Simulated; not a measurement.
# SmS2Cd2, a composed functional +U: a self-consistent calculation at fixed positions

Program: an electronic-structure code (development build), plane waves with its own PAW datasets. The cell is a crystal's, with a point defect. It was generated, and needn't be a real material.

## Input

Lengths are in Å, energies in eV and positions fractional. Keys for the starting density, mixing and convergence are left out.

```yaml
crystal:
  lattice:
    - [4.321232, 0.048652, 0.133986]
    - [-2.118482, 3.753218, -0.078325]
    - [0.292413, -2.54966, 10.141563]
  atoms:
    - { symbol: Sm, position: [0.625594, 0.240769, 0.852495], spin: 5.0 }
    - { symbol: S, position: [0.306419, 0.605642, 0.904221] }
    - { symbol: S, position: [0.693661, 0.389777, 0.09621] }
    - { symbol: Cd, position: [0.12286, 0.223105, 0.348341] }
    - { symbol: Cd, position: [0.891611, 0.759315, 0.655583] }
kpoints:
  mp_grid: { grid: [5, 5, 2], shift: [0.0, 0.5, 0.5] }
magnetization:
  spin_polarized: true
scf:
  occupations: { method: cold, width: 0.1863 }
hamiltonian:
  pseudopotentials: { kind: paw }
  xc: { exchange: rpw86, correlation: pbe }
  hubbard: { sites: [{ species: Sm, l: f, u_eff: 3.34 }], projectors: atomic }
basis:
  ecutwfc: 420
```

## Result

- Free energy: -26742.1310 eV per cell, -5348.4262 eV per atom (its zero depends on the PAW datasets)
- Energy extrapolated to zero smearing: -26742.1390 eV per cell
- Valence electrons: 68
- k-points at the start of the run: 25
- Spin: collinear
- Total spin moment of the cell: about 4.2 μB

Electrons near each atom are the smooth valence density's integral over a sphere (radii in Å: Sm 1.40, S 1.32, Cd 1.40). The spheres may overlap, only waves up to 11 Å⁻¹ are summed, and the values aren't ionic charges. The spin moments are the program's own, from other spheres that don't overlap.

| Atom | Electrons | Spin moment, μB |
|---|---|---|
| Sm 1 | 13.95 | 5.08 |
| S 2 | 5.47 | -0.21 |
| S 3 | 5.12 | -0.47 |
| Cd 4 | 18.51 | -0.06 |
| Cd 5 | 18.66 | -0.03 |

Eigenvalues of the Hubbard occupation matrices (spin up; spin down):

- Sm 1 4f: 0.03 0.28 0.99 0.99 1.00 1.00 1.00; 0.01 0.01 0.01 0.01 0.01 0.02 0.02

Long-wave Fourier components of the smooth valence density, as its integral over the cell times exp(-iG·r), in electrons:

| h k l | d, Å | Re | Im |
|---|---|---|---|
| 0 0 1 | 10.119 | -3.56 | 12.1 |
| 0 0 2 | 5.059 | -12.2 | 12.2 |
| 1 0 0 | 3.778 | 13.0 | 6.35 |
| 0 1 -1 | 3.751 | 12.9 | -5.11 |
| 0 1 0 | 3.659 | -1.51 | -10.1 |
| 1 -1 0 | 3.657 | 12.5 | -8.86 |
| 1 -1 1 | 3.653 | -1.09 | -10.5 |
| 1 0 -1 | 3.627 | -0.66 | 9.97 |
| 1 0 1 | 3.458 | -36.5 | 0.34 |
| 0 1 -2 | 3.391 | -35.4 | -0.08 |
| 0 0 3 | 3.373 | 17.4 | 2.24 |
| 1 -1 -1 | 3.260 | -34.9 | 4.29 |
| 1 -1 2 | 3.250 | -23.0 | -1.81 |
| 0 1 1 | 3.197 | -22.9 | -6.27 |

A later search on this cell and these settings reached a state 2.6 meV per atom lower, so the state above isn't the ground state. An open f shell has many self-consistent states, and a run often ends in a higher one.
